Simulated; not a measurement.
# Ba4Cr2Mo2O12, PBE +U: a self-consistent calculation at fixed positions

Program: an electronic-structure code (development build), plane waves with its own PAW datasets. The cell is a known structure type with other elements put in, at an estimated volume. It was generated, and needn't be a real material.

## Input

Lengths are in Å, energies in eV and positions fractional. Keys for the starting density, mixing and convergence are left out.

```yaml
crystal:
  lattice:
    - [0.0, 4.01880073, 4.01880073]
    - [8.03760146, 0.0, 8.03760146]
    - [4.01880073, 4.01880073, 0.0]
  atoms:
    - { symbol: Ba, position: [0.25, 0.125, 0.25] }
    - { symbol: Ba, position: [0.25, 0.625, 0.25] }
    - { symbol: Ba, position: [0.75, 0.375, 0.75] }
    - { symbol: Ba, position: [0.75, 0.875, 0.75] }
    - { symbol: Cr, position: [0.0, 0.0, 0.0] }
    - { symbol: Cr, position: [0.0, 0.5, 0.0] }
    - { symbol: Mo, position: [0.5, 0.25, 0.5] }
    - { symbol: Mo, position: [0.5, 0.75, 0.5] }
    - { symbol: O, position: [0.7395, 0.13025, 0.2605] }
    - { symbol: O, position: [0.7395, 0.63025, 0.2605] }
    - { symbol: O, position: [0.2605, 0.36975, 0.2605] }
    - { symbol: O, position: [0.2605, 0.86975, 0.2605] }
    - { symbol: O, position: [0.2605, 0.36975, 0.7395] }
    - { symbol: O, position: [0.2605, 0.86975, 0.7395] }
    - { symbol: O, position: [0.7395, 0.13025, 0.7395] }
    - { symbol: O, position: [0.7395, 0.63025, 0.7395] }
    - { symbol: O, position: [0.2605, 0.13025, 0.7395] }
    - { symbol: O, position: [0.2605, 0.63025, 0.7395] }
    - { symbol: O, position: [0.7395, 0.36975, 0.2605] }
    - { symbol: O, position: [0.7395, 0.86975, 0.2605] }
kpoints:
  mp_grid: { grid: [4, 2, 4], shift: [0.0, 0.0, 0.0] }
magnetization:
  spin_polarized: true
scf:
  occupations: { method: fermi_dirac }
hamiltonian:
  pseudopotentials: { kind: paw }
  xc: pbe
  hubbard:
    projectors: all-electron-ortho-atomic
    sites:
      - { species: Cr, l: d, u: 7.02, j: 0.42 }
      - { species: Mo, l: d, u: 2.15, j: 0.56 }
basis:
  ecutwfc: 420
```

## Result

- Free energy: -47282.6643 eV per cell, -2364.1332 eV per atom (its zero depends on the PAW datasets)
- Energy extrapolated to zero smearing: -47282.6206 eV per cell
- Valence electrons: 168
- k-points at the start of the run: 20 (the crystal's symmetry wasn't imposed)
- Spin: collinear
- Total spin moment of the cell: about 7.5 μB

Electrons near each atom are the smooth valence density's integral over a sphere (radii in Å: Ba 1.40, Cr 1.40, Mo 1.40, O 0.95). The spheres may overlap, only waves up to 11 Å⁻¹ are summed, and the values aren't ionic charges. The spin moments are the program's own, from other spheres that don't overlap.

| Atom | Electrons | Spin moment, μB |
|---|---|---|
| Ba 1 | 7.43 | 0.00 |
| Ba 2 | 7.43 | 0.00 |
| Ba 3 | 7.43 | 0.00 |
| Ba 4 | 7.43 | 0.00 |
| Cr 5 | 13.46 | 3.10 |
| Cr 6 | 13.46 | 3.10 |
| Mo 7 | 13.76 | 0.01 |
| Mo 8 | 13.76 | 0.01 |
| O 9 | 5.75 | 0.00 |
| O 10 | 5.75 | 0.00 |
| O 11 | 5.75 | -0.01 |
| O 12 | 5.75 | -0.01 |
| O 13 | 5.75 | 0.00 |
| O 14 | 5.75 | 0.00 |
| O 15 | 5.75 | -0.01 |
| O 16 | 5.75 | -0.01 |
| O 17 | 5.75 | 0.00 |
| O 18 | 5.75 | 0.00 |
| O 19 | 5.75 | 0.00 |
| O 20 | 5.75 | 0.00 |

Long-wave Fourier components of the smooth valence density, as its integral over the cell times exp(-iG·r), in electrons:

| h k l | d, Å | Re | Im |
|---|---|---|---|
| 0 0 1 | 4.641 | -2.08 | 0.00 |
| 0 2 0 | 4.641 | -2.08 | 0.00 |
| 1 0 0 | 4.641 | -2.08 | 0.00 |
| 1 2 1 | 4.641 | -2.08 | 0.00 |
| 0 2 1 | 4.019 | 40.5 | 0.00 |
| 1 0 1 | 4.019 | 40.6 | 0.00 |
| 1 2 0 | 4.019 | 40.5 | 0.00 |
| 0 2 -1 | 2.842 | 27.4 | 0.00 |
| 1 0 -1 | 2.842 | 27.3 | 0.00 |
| 1 2 2 | 2.842 | 27.4 | 0.00 |
| 1 4 1 | 2.842 | 27.3 | 0.00 |
| 1 -2 0 | 2.842 | 27.4 | 0.00 |
| 2 2 1 | 2.842 | 27.4 | 0.00 |
| 0 2 2 | 2.423 | 5.36 | 0.00 |

This state isn't known to be the ground state.
